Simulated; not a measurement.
# CaS, PBE: a self-consistent calculation at fixed positions

Program: an electronic-structure code (development build), plane waves with its own PAW datasets. The cell is a known structure type with other elements put in, then strained and with its atoms displaced. It was generated, and needn't be a real material.

## Input

Lengths are in Å, energies in eV and positions fractional. Keys for the starting density, mixing and convergence are left out.

```yaml
crystal:
  lattice:
    - [0.002471, 2.890719, 2.881874]
    - [2.854479, 0.024328, 2.860017]
    - [2.871928, 2.88631, 0.006879]
  atoms:
    - { symbol: Ca, position: [0.996388, 0.997276, 0.004898] }
    - { symbol: S, position: [0.47546, 0.539053, 0.490548] }
kpoints:
  mp_grid: { grid: [5, 6, 5], shift: [0.0, 0.0, 0.0] }
magnetization:
  spin_polarized: false
scf:
  occupations: { method: tetrahedron }
  lower_state_search: "off"
hamiltonian:
  pseudopotentials: { kind: paw }
  xc: pbe
basis:
  ecutwfc: 420
```

## Result

- Free energy: -2723.2310 eV per cell, -1361.6155 eV per atom (its zero depends on the PAW datasets)
- Valence electrons: 16
- k-points at the start of the run: 76
- Spin: not polarised

Electrons near each atom are the smooth valence density's integral over a sphere (radii in Å: Ca 1.40, S 1.32). The spheres may overlap, only waves up to 11 Å⁻¹ are summed, and the values aren't ionic charges.

| Atom | Electrons |
|---|---|
| Ca 1 | 8.45 |
| S 2 | 5.39 |

Long-wave Fourier components of the smooth valence density, as its integral over the cell times exp(-iG·r), in electrons:

| h k l | d, Å | Re | Im |
|---|---|---|---|
| 1 1 1 | 3.325 | 2.89 | 0.16 |
| 1 0 0 | 3.321 | 2.93 | -0.36 |
| 0 0 1 | 3.315 | 2.90 | -0.38 |
| 0 1 0 | 3.288 | 3.00 | 0.88 |
| 1 0 1 | 2.876 | 7.86 | 0.49 |
| 1 1 0 | 2.867 | 7.88 | -0.02 |
| 0 1 1 | 2.862 | 7.83 | -0.54 |
| 2 1 1 | 2.041 | 4.53 | 0.22 |
| 1 1 2 | 2.036 | 4.51 | -0.06 |
| 1 0 -1 | 2.031 | 4.48 | 0.28 |
| 1 -1 0 | 2.022 | 4.39 | 0.34 |
| 0 1 -1 | 2.021 | 4.41 | -0.07 |
| 1 2 1 | 2.020 | 4.41 | -0.13 |
| 2 1 2 | 1.740 | 2.57 | -0.04 |

This state isn't known to be the ground state.
